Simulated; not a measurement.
# Ti2O2, PBE: a self-consistent calculation at fixed positions

Program: an electronic-structure code (development build), plane waves with its own PAW datasets. The cell is a known structure type with other elements put in, at an estimated volume. It was generated, and needn't be a real material.

## Input

Lengths are in Å, energies in eV and positions fractional. Keys for the starting density, mixing and convergence are left out.

```yaml
crystal:
  lattice:
    - [2.30316145, 2.30316145, 0.0]
    - [-2.30316145, 2.30316145, 0.0]
    - [0.0, 0.0, 4.60632291]
  atoms:
    - { symbol: Ti, position: [0.0, 0.0, 0.0], spin: 1.0 }
    - { symbol: Ti, position: [0.5, 0.5, 0.5], spin: -1.0 }
    - { symbol: O, position: [0.0, 0.0, 0.5] }
    - { symbol: O, position: [0.5, 0.5, 0.0] }
kpoints:
  mp_grid: { grid: [6, 6, 4], shift: [0.0, 0.0, 0.0] }
magnetization:
  spin_polarized: true
scf:
  occupations: { method: fermi_dirac, width: 0.0859 }
hamiltonian:
  pseudopotentials: { kind: paw }
  xc: pbe
basis:
  ecutwfc: 420
```

## Result

- Free energy: -6137.3386 eV per cell, -1534.3347 eV per atom (its zero depends on the PAW datasets)
- Energy extrapolated to zero smearing: -6137.2825 eV per cell
- Valence electrons: 36
- k-points at the start of the run: 30
- Spin: collinear
- Total spin moment of the cell: about 0.0 μB

Electrons near each atom are the smooth valence density's integral over a sphere (radii in Å: Ti 1.40, O 0.95). The spheres may overlap, only waves up to 11 Å⁻¹ are summed, and the values aren't ionic charges. The spin moments are the program's own, from other spheres that don't overlap.

| Atom | Electrons | Spin moment, μB |
|---|---|---|
| Ti 1 | 10.81 | 0.69 |
| Ti 2 | 10.81 | -0.69 |
| O 3 | 5.63 | 0.00 |
| O 4 | 5.63 | 0.00 |

Long-wave Fourier components of the smooth valence density, as its integral over the cell times exp(-iG·r), in electrons:

| h k l | d, Å | Re | Im |
|---|---|---|---|
| 0 1 1 | 2.659 | 5.07 | 0.00 |
| 0 1 -1 | 2.659 | 5.07 | 0.00 |
| 1 0 1 | 2.659 | 5.07 | 0.00 |
| 1 0 -1 | 2.659 | 5.07 | 0.00 |
| 0 0 2 | 2.303 | 18.6 | 0.00 |
| 1 1 0 | 2.303 | 18.6 | 0.00 |
| 1 -1 0 | 2.303 | 18.6 | 0.00 |
| 1 1 2 | 1.629 | 11.4 | 0.00 |
| 1 1 -2 | 1.629 | 11.4 | 0.00 |
| 1 -1 2 | 1.629 | 11.4 | 0.00 |
| 1 -1 -2 | 1.629 | 11.4 | 0.00 |
| 0 2 0 | 1.629 | 11.4 | 0.00 |
| 2 0 0 | 1.629 | 11.4 | 0.00 |
| 0 1 3 | 1.389 | 2.10 | 0.00 |

This state isn't known to be the ground state.
